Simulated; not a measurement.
# Ca2Si8, PBEsol: a self-consistent calculation at fixed positions

Program: an electronic-structure code (development build), plane waves with its own PAW datasets. The cell is a known structure type with other elements put in, at an estimated volume. It was generated, and needn't be a real material.

## Input

Lengths are in Å, energies in eV and positions fractional. Keys for the starting density, mixing and convergence are left out.

```yaml
crystal:
  lattice:
    - [5.417004, 0.0, 0.0]
    - [2.708502, -5.678525, 0.0]
    - [2.091679, 0.0, -5.553056]
  atoms:
    - { symbol: Ca, position: [0.06241, 0.87518, 0.75] }
    - { symbol: Ca, position: [0.93759, 0.12482, 0.25] }
    - { symbol: Si, position: [0.36236, 0.82282, 0.32203] }
    - { symbol: Si, position: [0.81482, 0.82282, 0.17797] }
    - { symbol: Si, position: [0.63764, 0.17718, 0.67797] }
    - { symbol: Si, position: [0.18518, 0.17718, 0.82203] }
    - { symbol: Si, position: [0.49503, 0.5577, 0.81004] }
    - { symbol: Si, position: [0.94727, 0.5577, 0.68996] }
    - { symbol: Si, position: [0.50497, 0.4423, 0.18996] }
    - { symbol: Si, position: [0.05273, 0.4423, 0.31004] }
kpoints:
  mp_grid: { grid: [4, 3, 3], shift: [0.5, 0.5, 0.5] }
magnetization:
  spin_polarized: false
scf:
  occupations: { method: fermi_dirac }
  lower_state_search: "off"
hamiltonian:
  pseudopotentials: { kind: paw }
  xc: pbesol
basis:
  ecutwfc: 420
```

## Result

- Free energy: -8547.2487 eV per cell, -854.7249 eV per atom (its zero depends on the PAW datasets)
- Energy extrapolated to zero smearing: -8547.1611 eV per cell
- Valence electrons: 52
- k-points at the start of the run: 18
- Spin: not polarised

Electrons near each atom are the smooth valence density's integral over a sphere (radii in Å: Ca 1.40, Si 1.40). The spheres may overlap, only waves up to 11 Å⁻¹ are summed, and the values aren't ionic charges.

| Atom | Electrons |
|---|---|
| Ca 1 | 9.45 |
| Ca 2 | 9.45 |
| Si 3 | 3.52 |
| Si 4 | 3.52 |
| Si 5 | 3.52 |
| Si 6 | 3.52 |
| Si 7 | 3.60 |
| Si 8 | 3.59 |
| Si 9 | 3.60 |
| Si 10 | 3.59 |

Long-wave Fourier components of the smooth valence density, as its integral over the cell times exp(-iG·r), in electrons:

| h k l | d, Å | Re | Im |
|---|---|---|---|
| 0 1 0 | 5.678 | 6.19 | 0.00 |
| 1 0 0 | 4.629 | 12.6 | 0.00 |
| 1 1 0 | 4.629 | 12.6 | 0.00 |
| 1 0 1 | 4.301 | 3.92 | 0.00 |
| 1 1 1 | 4.301 | -3.93 | 0.00 |
| 0 1 1 | 3.970 | -6.19 | 0.00 |
| 0 1 -1 | 3.970 | 6.18 | 0.00 |
| 1 0 -1 | 3.099 | -4.77 | 0.00 |
| 1 1 -1 | 3.099 | 4.77 | 0.00 |
| 1 2 0 | 3.033 | 4.92 | 0.00 |
| 1 -1 0 | 3.033 | 4.92 | 0.00 |
| 1 2 1 | 2.935 | -14.3 | 0.00 |
| 1 -1 1 | 2.935 | 14.3 | 0.00 |
| 0 2 0 | 2.839 | 0.62 | 0.00 |

This state isn't known to be the ground state.
